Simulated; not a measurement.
# N8Zn4Si4, PBE: a self-consistent calculation at fixed positions

Program: an electronic-structure code (development build), plane waves with its own PAW datasets. The cell is a known structure type with other elements put in, then strained and with its atoms displaced. It was generated, and needn't be a real material.

## Input

Lengths are in Å, energies in eV and positions fractional. Keys for the starting density, mixing and convergence are left out.

```yaml
crystal:
  lattice:
    - [5.544492, 0.00285, 0.007927]
    - [0.003365, 6.425316, 0.006947]
    - [0.007549, 0.005602, 5.206055]
  atoms:
    - { symbol: "N", position: [0.079669, 0.12361, 0.358691] }
    - { symbol: "N", position: [0.918134, 0.884292, 0.858399] }
    - { symbol: "N", position: [0.433593, 0.609567, 0.848894] }
    - { symbol: "N", position: [0.583651, 0.38134, 0.36184] }
    - { symbol: Zn, position: [0.080315, 0.620538, 0.991937] }
    - { symbol: Zn, position: [0.926659, 0.371575, 0.495754] }
    - { symbol: Zn, position: [0.424643, 0.116503, 0.493886] }
    - { symbol: Zn, position: [0.553092, 0.866145, 0.009343] }
    - { symbol: Si, position: [0.088191, 0.10712, 0.989844] }
    - { symbol: Si, position: [0.908996, 0.87903, 0.521957] }
    - { symbol: Si, position: [0.405569, 0.616007, 0.500227] }
    - { symbol: Si, position: [0.595673, 0.364637, 0.025609] }
    - { symbol: "N", position: [0.087956, 0.637501, 0.386251] }
    - { symbol: "N", position: [0.907332, 0.359259, 0.862221] }
    - { symbol: "N", position: [0.399906, 0.136518, 0.892264] }
    - { symbol: "N", position: [0.614525, 0.835189, 0.361596] }
kpoints:
  mp_grid: { grid: [3, 3, 4], shift: [0.0, 0.0, 0.5] }
magnetization:
  spin_polarized: false
scf:
  occupations: { method: fermi_dirac }
  lower_state_search: "off"
hamiltonian:
  pseudopotentials: { kind: paw }
  xc: pbe
basis:
  ecutwfc: 420
```

## Result

- Free energy: -18899.1502 eV per cell, -1181.1969 eV per atom (its zero depends on the PAW datasets)
- Energy extrapolated to zero smearing: -18899.1502 eV per cell
- Valence electrons: 104
- k-points at the start of the run: 18
- Spin: not polarised

Electrons near each atom are the smooth valence density's integral over a sphere (radii in Å: N 1.02, Zn 1.40, Si 1.40). The spheres may overlap, only waves up to 11 Å⁻¹ are summed, and the values aren't ionic charges.

| Atom | Electrons |
|---|---|
| N 1 | 4.93 |
| N 2 | 5.07 |
| N 3 | 4.97 |
| N 4 | 5.05 |
| Zn 5 | 11.69 |
| Zn 6 | 12.11 |
| Zn 7 | 11.62 |
| Zn 8 | 12.00 |
| Si 9 | 4.31 |
| Si 10 | 4.35 |
| Si 11 | 4.30 |
| Si 12 | 4.22 |
| N 13 | 4.95 |
| N 14 | 4.93 |
| N 15 | 4.99 |
| N 16 | 5.00 |

Long-wave Fourier components of the smooth valence density, as the integral over the cell of the density times exp(-iG·r), in electrons:

| h k l | d, Å | Re | Im |
|---|---|---|---|
| 0 1 0 | 6.425 | -0.60 | 0.45 |
| 1 0 0 | 5.545 | -0.13 | -0.78 |
| 0 0 1 | 5.206 | -0.21 | -0.56 |
| 1 1 0 | 4.200 | -17.5 | -2.66 |
| 1 -1 0 | 4.196 | -17.7 | 0.50 |
| 0 1 1 | 4.049 | 0.32 | 19.3 |
| 0 1 -1 | 4.041 | 0.61 | 20.7 |
| 1 0 1 | 3.801 | -0.85 | 0.13 |
| 1 0 -1 | 3.790 | -2.27 | -3.34 |
| 1 1 1 | 3.275 | -0.85 | 9.45 |
| 1 -1 1 | 3.268 | -0.98 | 8.45 |
| 1 -1 -1 | 3.265 | -0.23 | 8.87 |
| 1 1 -1 | 3.263 | 1.44 | 6.68 |
| 0 2 0 | 3.213 | -1.72 | -0.37 |

This state isn't known to be the ground state.
